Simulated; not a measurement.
# TbRh2Si2, PBE: a self-consistent calculation at fixed positions

Program: an electronic-structure code (development build), plane waves with its own PAW datasets. The cell matches entry 1538568 of the Crystallography Open Database, at 1.035 times its volume per atom.

## Input

Lengths are in Å, energies in eV and positions fractional. Keys for the starting density, mixing and convergence are left out.

```yaml
crystal:
  lattice:
    - [-2.03804881, 2.03804881, 5.0319071]
    - [2.03804881, -2.03804881, 5.0319071]
    - [2.03804881, 2.03804881, -5.0319071]
  atoms:
    - { symbol: Tb, position: [0.0, 0.0, 0.0] }
    - { symbol: Rh, position: [0.75, 0.25, 0.5] }
    - { symbol: Rh, position: [0.25, 0.75, 0.5] }
    - { symbol: Si, position: [0.38, 0.38, 0.0] }
    - { symbol: Si, position: [0.62, 0.62, 0.0] }
kpoints:
  mp_grid: { grid: [5, 5, 6], shift: [0.0, 0.0, 0.5] }
magnetization:
  spin_polarized: true
scf:
  occupations: { method: fermi_dirac, width: 0.0435 }
hamiltonian:
  pseudopotentials: { kind: paw }
  xc: pbe
basis:
  ecutwfc: 420
```

## Result

- Free energy: -24026.6058 eV per cell, -4805.3212 eV per atom (its zero depends on the PAW datasets)
- Energy extrapolated to zero smearing: -24026.5873 eV per cell
- Valence electrons: 61
- k-points at the start of the run: 75 (the crystal's symmetry wasn't imposed)
- Spin: collinear
- Total spin moment of the cell: about 6.0 μB

Electrons near each atom are the smooth valence density's integral over a sphere (radii in Å: Tb 1.40, Rh 1.40, Si 1.40). The spheres may overlap, only waves up to 11 Å⁻¹ are summed, and the values aren't ionic charges. The spin moments are the program's own, from other spheres that don't overlap.

| Atom | Electrons | Spin moment, μB |
|---|---|---|
| Tb 1 | 16.73 | 5.88 |
| Rh 2 | 16.51 | 0.03 |
| Rh 3 | 16.51 | 0.03 |
| Si 4 | 3.83 | 0.00 |
| Si 5 | 3.83 | 0.00 |

Long-wave Fourier components of the smooth valence density, as its integral over the cell times exp(-iG·r), in electrons:

| h k l | d, Å | Re | Im |
|---|---|---|---|
| 1 1 -1 | 5.032 | -12.8 | 0.00 |
| 0 1 0 | 3.778 | 10.8 | 0.00 |
| 0 1 -1 | 3.778 | 10.8 | 0.00 |
| 1 0 0 | 3.778 | 10.8 | 0.00 |
| 1 0 -1 | 3.778 | 10.8 | 0.00 |
| 0 0 1 | 2.882 | -7.68 | 0.00 |
| 1 -1 0 | 2.882 | -7.68 | 0.00 |
| 1 2 -2 | 2.590 | 11.0 | 0.00 |
| 1 2 -1 | 2.590 | 10.9 | 0.00 |
| 2 1 -2 | 2.590 | 10.9 | 0.00 |
| 2 1 -1 | 2.590 | 11.0 | 0.00 |
| 2 2 -2 | 2.516 | 26.6 | 0.00 |
| 0 2 -1 | 2.501 | 27.7 | 0.00 |
| 1 1 0 | 2.501 | 27.7 | 0.00 |

This state isn't known to be the ground state. An open f shell has many self-consistent states, and a run often ends in a higher one.
